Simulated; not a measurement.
# Au4Sr2Cd8, LDA: a self-consistent calculation at fixed positions

Program: an electronic-structure code (development build), plane waves with its own PAW datasets. The cell is a known structure type with other elements put in, then strained and with its atoms displaced. It was generated, and needn't be a real material.

## Input

Lengths are in Å, energies in eV and positions fractional. Keys for the starting density, mixing and convergence are left out.

```yaml
crystal:
  lattice:
    - [0.111645, 7.203017, 0.039978]
    - [7.078697, 0.111645, 0.028792]
    - [3.571489, 3.624447, -5.912906]
  atoms:
    - { symbol: Au, position: [0.497266, 0.487397, 0.005193] }
    - { symbol: Au, position: [0.99493, 0.497949, 0.501612] }
    - { symbol: Au, position: [0.005015, 0.520686, 0.988521] }
    - { symbol: Au, position: [0.993826, 0.014347, 0.499645] }
    - { symbol: Sr, position: [0.377057, 0.117267, 0.76008] }
    - { symbol: Sr, position: [0.645072, 0.8816, 0.233727] }
    - { symbol: Cd, position: [0.359289, 0.456066, 0.343218] }
    - { symbol: Cd, position: [0.949721, 0.30157, 0.851895] }
    - { symbol: Cd, position: [0.809501, 0.186169, 0.351207] }
    - { symbol: Cd, position: [0.685626, 0.859325, 0.85129] }
    - { symbol: Cd, position: [0.653464, 0.53531, 0.653446] }
    - { symbol: Cd, position: [0.060407, 0.703779, 0.130104] }
    - { symbol: Cd, position: [0.199841, 0.812715, 0.663971] }
    - { symbol: Cd, position: [0.324281, 0.159272, 0.147299] }
kpoints:
  mp_grid: { grid: [3, 3, 3], shift: [0.0, 0.5, 0.0] }
magnetization:
  spin_polarized: false
scf:
  occupations: { method: fermi_dirac, width: 0.0113 }
  lower_state_search: "off"
hamiltonian:
  pseudopotentials: { kind: paw }
  xc: lda
basis:
  ecutwfc: 420
```

## Result

- Free energy: -123276.5660 eV per cell, -8805.4690 eV per atom (its zero depends on the PAW datasets)
- Energy extrapolated to zero smearing: -123276.5642 eV per cell
- Valence electrons: 256
- k-points at the start of the run: 14
- Spin: not polarised

Electrons near each atom are the smooth valence density's integral over a sphere (radii in Å: Au 1.40, Sr 1.40, Cd 1.40). The spheres may overlap, only waves up to 11 Å⁻¹ are summed, and the values aren't ionic charges.

| Atom | Electrons |
|---|---|
| Au 1 | 18.74 |
| Au 2 | 18.54 |
| Au 3 | 18.72 |
| Au 4 | 18.62 |
| Sr 5 | 8.18 |
| Sr 6 | 8.16 |
| Cd 7 | 19.29 |
| Cd 8 | 19.27 |
| Cd 9 | 19.44 |
| Cd 10 | 19.22 |
| Cd 11 | 19.40 |
| Cd 12 | 19.42 |
| Cd 13 | 19.42 |
| Cd 14 | 19.45 |

Long-wave Fourier components of the smooth valence density, as its integral over the cell times exp(-iG·r), in electrons:

| h k l | d, Å | Re | Im |
|---|---|---|---|
| 1 0 0 | 6.189 | 32.1 | 1.01 |
| 1 0 1 | 6.130 | -35.8 | -0.72 |
| 0 1 0 | 6.102 | -32.4 | -2.78 |
| 0 1 1 | 6.060 | -36.1 | 5.32 |
| 0 0 1 | 5.947 | 5.61 | 2.94 |
| 1 1 1 | 5.127 | 3.45 | 7.35 |
| 1 -1 0 | 4.970 | -2.71 | -1.01 |
| 1 1 0 | 3.909 | 2.33 | 4.80 |
| 1 1 2 | 3.858 | 0.51 | 2.46 |
| 1 -1 -1 | 3.817 | -8.26 | 1.41 |
| 1 -1 1 | 3.810 | 0.62 | -10.2 |
| 2 0 1 | 3.600 | 52.6 | -5.75 |
| 0 2 1 | 3.538 | -54.7 | 4.19 |
| 1 0 -1 | 3.489 | 5.10 | -7.06 |

This state isn't known to be the ground state.
